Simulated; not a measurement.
# Sn2As2Na2AlLiSi, PBE: a self-consistent calculation at fixed positions

Program: an electronic-structure code (development build), plane waves with its own PAW datasets. The cell is a stack of two films. It was generated, and needn't be a real material.

## Input

Lengths are in Å, energies in eV and positions fractional. Keys for the starting density, mixing and convergence are left out.

```yaml
crystal:
  lattice:
    - [4.282813, -0.08758, -0.028786]
    - [2.06556, 3.615305, -0.020574]
    - [-0.10918, -0.02707, 16.016513]
  atoms:
    - { symbol: Sn, position: [0.822696, 0.43304, 0.565256] }
    - { symbol: Sn, position: [0.86294, 0.446602, 0.222796] }
    - { symbol: As, position: [0.255045, 0.724368, 0.65932] }
    - { symbol: As, position: [0.546796, 0.159165, 0.296416] }
    - { symbol: Na, position: [0.527397, 0.136658, 0.052869] }
    - { symbol: Na, position: [0.226516, 0.800365, 0.412361] }
    - { symbol: Al, position: [0.793423, 0.339444, 0.956904] }
    - { symbol: Li, position: [0.264099, 0.547579, 0.847367] }
    - { symbol: Si, position: [0.783776, 0.357756, 0.778108] }
kpoints:
  mp_grid: { grid: [5, 5, 2], shift: [0.5, 0.0, 0.5] }
magnetization:
  spin_polarized: false
scf:
  occupations: { method: fermi_dirac }
  lower_state_search: "off"
hamiltonian:
  pseudopotentials: { kind: paw }
  xc: pbe
basis:
  ecutwfc: 420
```

## Result

- Free energy: -26108.8083 eV per cell, -2900.9787 eV per atom (its zero depends on the PAW datasets)
- Energy extrapolated to zero smearing: -26108.7215 eV per cell
- Valence electrons: 86
- k-points at the start of the run: 25
- Spin: not polarised

Electrons near each atom are the smooth valence density's integral over a sphere (radii in Å: Sn 1.40, As 1.40, Na 1.40, Al 1.40, Li 1.40, Si 1.40). The spheres may overlap, only waves up to 11 Å⁻¹ are summed, and the values aren't ionic charges.

| Atom | Electrons |
|---|---|
| Sn 1 | 12.13 |
| Sn 2 | 12.21 |
| As 3 | 13.85 |
| As 4 | 14.08 |
| Na 5 | 8.36 |
| Na 6 | 8.22 |
| Al 7 | 1.79 |
| Li 8 | 2.78 |
| Si 9 | 2.87 |

Long-wave Fourier components of the smooth valence density, as its integral over the cell times exp(-iG·r), in electrons:

| h k l | d, Å | Re | Im |
|---|---|---|---|
| 0 0 1 | 16.015 | -16.5 | -10.3 |
| 0 0 2 | 8.008 | -12.5 | -11.3 |
| 0 0 3 | 5.338 | 15.9 | 16.0 |
| 0 0 4 | 4.004 | 1.77 | -8.40 |
| 1 0 0 | 3.762 | -6.49 | 2.58 |
| 1 0 -1 | 3.671 | -19.7 | -1.87 |
| 0 1 0 | 3.657 | -9.86 | -5.54 |
| 1 0 1 | 3.654 | 6.14 | 13.3 |
| 1 1 0 | 3.629 | 9.86 | -0.89 |
| 0 1 -1 | 3.568 | 23.2 | -4.31 |
| 0 1 1 | 3.562 | -10.9 | -18.9 |
| 1 1 -1 | 3.550 | -18.9 | -4.51 |
| 1 1 1 | 3.529 | -8.11 | 24.6 |
| 1 0 -2 | 3.418 | -3.32 | 4.07 |

This state isn't known to be the ground state.
